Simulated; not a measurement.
# S8Au2P2Sb, r2SCAN: a self-consistent calculation at fixed positions

Program: an electronic-structure code (development build), plane waves with its own PAW datasets. The cell is a crystal's, with a point defect. It was generated, and needn't be a real material.

## Input

Lengths are in Å, energies in eV and positions fractional. Keys for the starting density, mixing and convergence are left out.

```yaml
crystal:
  lattice:
    - [6.199052, -0.09859, 0.011456]
    - [1.246798, 7.272248, -0.03116]
    - [0.345069, 1.679582, 8.42265]
  atoms:
    - { symbol: S, position: [0.423884, 0.247862, 0.365367] }
    - { symbol: S, position: [0.583561, 0.753492, 0.633436] }
    - { symbol: S, position: [0.046697, 0.03091, 0.704007] }
    - { symbol: S, position: [0.959666, 0.977581, 0.295995] }
    - { symbol: S, position: [0.156867, 0.527134, 0.673851] }
    - { symbol: S, position: [0.8419, 0.463489, 0.338439] }
    - { symbol: Au, position: [0.996249, 0.989832, 0.000309] }
    - { symbol: Au, position: [0.495358, 0.506258, 0.492041] }
    - { symbol: S, position: [0.720342, 0.281629, 0.997263] }
    - { symbol: S, position: [0.275441, 0.713062, 0.007718] }
    - { symbol: P, position: [0.718335, 0.258553, 0.248552] }
    - { symbol: P, position: [0.272655, 0.751225, 0.755332] }
    - { symbol: Sb, position: [0.224679, 0.329401, 0.030318] }
kpoints:
  mp_grid: { grid: [3, 3, 2], shift: [0.5, 0.5, 0.0] }
magnetization:
  spin_polarized: false
scf:
  occupations: { method: fermi_dirac }
  lower_state_search: "off"
hamiltonian:
  pseudopotentials: { kind: paw }
  xc: r2scan
basis:
  ecutwfc: 500
```

## Result

- Free energy: -41590.4586 eV per cell, -3199.2660 eV per atom (its zero depends on the PAW datasets)
- Energy extrapolated to zero smearing: -41590.3682 eV per cell
- Valence electrons: 111
- k-points at the start of the run: 10
- Spin: not polarised

Electrons near each atom are the smooth valence density's integral over a sphere (radii in Å: S 1.32, Au 1.40, P 1.39, Sb 1.40). The spheres may overlap, only waves up to 11 Å⁻¹ are summed, and the values aren't ionic charges.

| Atom | Electrons |
|---|---|
| S 1 | 5.37 |
| S 2 | 5.24 |
| S 3 | 5.16 |
| S 4 | 5.14 |
| S 5 | 5.26 |
| S 6 | 5.34 |
| Au 7 | 17.82 |
| Au 8 | 17.79 |
| S 9 | 5.30 |
| S 10 | 5.33 |
| P 11 | 5.11 |
| P 12 | 4.91 |
| Sb 13 | 12.72 |

Long-wave Fourier components of the smooth valence density, as its integral over the cell times exp(-iG·r), in electrons:

| h k l | d, Å | Re | Im |
|---|---|---|---|
| 0 0 1 | 8.430 | 8.78 | -3.50 |
| 0 1 0 | 7.156 | -8.40 | -10.4 |
| 1 0 0 | 6.126 | 5.30 | -12.5 |
| 0 1 1 | 6.058 | 10.3 | -8.26 |
| 1 1 0 | 5.039 | 35.8 | 4.92 |
| 0 1 -1 | 5.003 | 40.3 | -11.4 |
| 1 0 1 | 4.978 | 41.4 | -10.3 |
| 1 0 -1 | 4.934 | 22.5 | -11.7 |
| 1 1 1 | 4.625 | 3.59 | 6.37 |
| 1 -1 0 | 4.346 | 31.7 | 7.01 |
| 0 0 2 | 4.215 | 30.1 | -2.50 |
| 1 1 -1 | 4.077 | -3.78 | 4.96 |
| 1 -1 -1 | 4.048 | 7.93 | 7.11 |
| 0 1 2 | 3.981 | -3.82 | -6.82 |

This state isn't known to be the ground state.
